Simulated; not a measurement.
# Ni2Sb2Pr, PBE: a self-consistent calculation at fixed positions

Program: an electronic-structure code (development build), plane waves with its own PAW datasets. The cell is a crystal's, with a point defect. It was generated, and needn't be a real material.

## Input

Lengths are in Å, energies in eV and positions fractional. Keys for the starting density, mixing and convergence are left out.

```yaml
crystal:
  lattice:
    - [-0.008976, 4.535971, 0.070711]
    - [4.382126, -0.008976, -0.028871]
    - [2.219314, 2.183315, -5.05109]
  atoms:
    - { symbol: Ni, position: [0.385997, 0.373819, 0.220201] }
    - { symbol: Sb, position: [0.587678, 0.626182, 0.725439] }
    - { symbol: Pr, position: [0.027985, 0.984239, 0.0266] }
    - { symbol: Sb, position: [0.757151, 0.271998, 0.520533] }
    - { symbol: Ni, position: [0.19993, 0.804063, 0.463243] }
kpoints:
  mp_grid: { grid: [4, 5, 4], shift: [0.5, 0.5, 0.0] }
magnetization:
  spin_polarized: false
scf:
  occupations: { method: fermi_dirac }
  lower_state_search: "off"
hamiltonian:
  pseudopotentials: { kind: paw }
  xc: pbe
basis:
  ecutwfc: 420
```

## Result

- Free energy: -31581.0009 eV per cell, -6316.2002 eV per atom (its zero depends on the PAW datasets)
- Energy extrapolated to zero smearing: -31580.7379 eV per cell
- Valence electrons: 79
- k-points at the start of the run: 40
- Spin: not polarised

Electrons near each atom are the smooth valence density's integral over a sphere (radii in Å: Ni 1.38, Sb 1.40, Pr 1.40). The spheres may overlap, only waves up to 11 Å⁻¹ are summed, and the values aren't ionic charges.

| Atom | Electrons |
|---|---|
| Ni 1 | 17.63 |
| Sb 2 | 13.65 |
| Pr 3 | 10.43 |
| Sb 4 | 13.55 |
| Ni 5 | 17.65 |

Long-wave Fourier components of the smooth valence density, as the integral over the cell of the density times exp(-iG·r), in electrons:

| h k l | d, Å | Re | Im |
|---|---|---|---|
| 0 0 1 | 5.070 | -17.4 | -7.74 |
| 1 0 0 | 4.189 | -7.92 | -9.46 |
| 1 0 1 | 4.092 | -18.8 | -0.93 |
| 0 1 1 | 4.041 | -10.2 | -5.51 |
| 0 1 0 | 4.003 | -6.98 | 1.30 |
| 1 -1 0 | 3.157 | 8.33 | -9.91 |
| 1 1 1 | 3.145 | 5.67 | 3.73 |
| 1 0 -1 | 2.752 | 16.4 | -0.27 |
| 1 -1 -1 | 2.718 | 28.6 | 11.0 |
| 0 1 2 | 2.693 | 12.1 | 12.3 |
| 1 1 0 | 2.688 | 28.1 | 2.81 |
| 1 0 2 | 2.670 | 29.1 | 5.74 |
| 0 1 -1 | 2.660 | 11.3 | -7.38 |
| 1 1 2 | 2.658 | 22.9 | -5.11 |

This state isn't known to be the ground state. Spin polarisation was switched off, and a magnetic state may lie much lower.
